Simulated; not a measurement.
# Pb3Th, a composed functional with spin-orbit coupling: a self-consistent calculation at fixed positions

Program: an electronic-structure code (development build), plane waves with its own PAW datasets. The cell matches entry 1538939 of the Crystallography Open Database, at 1.035 times its volume per atom.

## Input

Lengths are in Å, energies in eV and positions fractional. Keys for the starting density, mixing and convergence are left out.

```yaml
crystal:
  lattice:
    - [4.914983, 0.0, 0.0]
    - [0.0, 4.914983, 0.0]
    - [0.0, 0.0, 4.914983]
  atoms:
    - { symbol: Pb, position: [0.0, 0.5, 0.5] }
    - { symbol: Pb, position: [0.5, 0.0, 0.5] }
    - { symbol: Pb, position: [0.5, 0.5, 0.0] }
    - { symbol: Th, position: [0.0, 0.0, 0.0] }
kpoints:
  mp_grid: { grid: [2, 2, 2], shift: [0, 0, 0] }
magnetization:
  noncollinear: true
  spin_orbit: true
scf:
  occupations: { method: cold, width: 0.1508 }
hamiltonian:
  pseudopotentials: { kind: paw_fr }
  xc: { exchange: pbesol, correlation: pbesol, exx: { coeff: 0.395 } }
basis:
  ecutwfc: 420
```

## Result

The hybrid ran on the mesh above. Its free energy and density were then corrected to a 4×4×4 mesh, by adding the change that a PBEsol run showed between the two meshes.

- Free energy: -48588.5174 eV per cell, -12147.1294 eV per atom (its zero depends on the PAW datasets)
- Valence electrons: 54
- k-points at the start of the run: 4
- Spin: spinor wavefunctions, with every site's spin moment under 0.01 μB

Electrons near each atom are the smooth valence density's integral over a sphere (radii in Å: Pb 1.40, Th 1.40). The spheres may overlap, only waves up to 11 Å⁻¹ are summed, and the values aren't ionic charges.

| Atom | Electrons |
|---|---|
| Pb 1 | 12.11 |
| Pb 2 | 12.11 |
| Pb 3 | 12.11 |
| Th 4 | 8.29 |

Long-wave Fourier components of the smooth valence density, as its integral over the cell times exp(-iG·r), in electrons:

| h k l | d, Å | Re | Im |
|---|---|---|---|
| 0 0 1 | 4.915 | -3.40 | 0.00 |
| 0 1 0 | 4.915 | -3.40 | 0.00 |
| 1 0 0 | 4.915 | -3.40 | 0.00 |
| 0 1 1 | 3.475 | -3.96 | 0.00 |
| 0 1 -1 | 3.475 | -3.96 | 0.00 |
| 1 0 1 | 3.475 | -3.96 | 0.00 |
| 1 0 -1 | 3.475 | -3.96 | 0.00 |
| 1 1 0 | 3.475 | -3.96 | 0.00 |
| 1 -1 0 | 3.475 | -3.96 | 0.00 |
| 1 1 1 | 2.838 | 24.3 | 0.00 |
| 1 1 -1 | 2.838 | 24.3 | 0.00 |
| 1 -1 1 | 2.838 | 24.3 | 0.00 |
| 1 -1 -1 | 2.838 | 24.3 | 0.00 |
| 0 0 2 | 2.458 | 19.9 | 0.00 |

This state isn't known to be the ground state.
